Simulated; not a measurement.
# Si2Te4, HSE06: a self-consistent calculation at fixed positions

Program: an electronic-structure code (development build), plane waves with its own PAW datasets. The cell is strained, with displaced atoms. It was generated, and needn't be a real material.

## Input

Lengths are in Å, energies in eV and positions fractional. Keys for the starting density, mixing and convergence are left out.

```yaml
crystal:
  lattice:
    - [6.59869, 3.528322, 0.043285]
    - [-2.221765, 3.566776, 0.041063]
    - [4.411969, 0.056115, 6.795991]
  atoms:
    - { symbol: Si, position: [0.980389, 0.015799, 0.020607] }
    - { symbol: Si, position: [0.517061, 0.505024, 0.98461] }
    - { symbol: Te, position: [0.035833, 0.618372, 0.276728] }
    - { symbol: Te, position: [0.544584, 0.151957, 0.254276] }
    - { symbol: Te, position: [0.466375, 0.868694, 0.725608] }
    - { symbol: Te, position: [0.964534, 0.374463, 0.743278] }
kpoints:
  mp_grid: { grid: [2, 3, 2], shift: [0, 0, 0] }
magnetization:
  spin_polarized: false
scf:
  occupations: { method: fermi_dirac }
hamiltonian:
  pseudopotentials: { kind: paw }
  xc: hse06
basis:
  ecutwfc: 420
```

## Result

The hybrid ran on the mesh above. Its free energy and density were then corrected to a 3×5×3 mesh, by adding the change that a PBE run showed between the two meshes.

- Free energy: -29206.7081 eV per cell, -4867.7847 eV per atom (its zero depends on the PAW datasets)
- Valence electrons: 72
- k-points at the start of the run: 8
- Spin: not polarised

Electrons near each atom are the smooth valence density's integral over a sphere (radii in Å: Si 1.40, Te 1.40). The spheres may overlap, only waves up to 11 Å⁻¹ are summed, and the values aren't ionic charges.

| Atom | Electrons |
|---|---|
| Si 1 | 2.67 |
| Si 2 | 2.66 |
| Te 3 | 13.88 |
| Te 4 | 13.91 |
| Te 5 | 13.87 |
| Te 6 | 13.90 |

Long-wave Fourier components of the smooth valence density, as its integral over the cell times exp(-iG·r), in electrons:

| h k l | d, Å | Re | Im |
|---|---|---|---|
| 0 0 1 | 6.793 | 0.52 | -0.07 |
| 1 0 1 | 6.578 | 0.19 | 0.84 |
| 1 0 0 | 6.509 | 0.15 | 1.58 |
| 0 1 0 | 4.029 | -2.14 | -1.42 |
| 0 1 -1 | 3.984 | 2.29 | -3.04 |
| 1 0 2 | 3.894 | 0.14 | 4.11 |
| 1 0 -1 | 3.851 | -0.82 | 1.26 |
| 1 -1 1 | 3.763 | -17.7 | -0.10 |
| 2 0 1 | 3.733 | -20.5 | 0.81 |
| 1 1 0 | 3.556 | -17.8 | 0.47 |
| 0 0 2 | 3.397 | -37.6 | -0.11 |
| 1 -1 0 | 3.308 | -31.2 | 0.10 |
| 2 0 2 | 3.289 | -29.2 | 1.10 |
| 1 -1 2 | 3.276 | 38.7 | 0.08 |

This state isn't known to be the ground state.
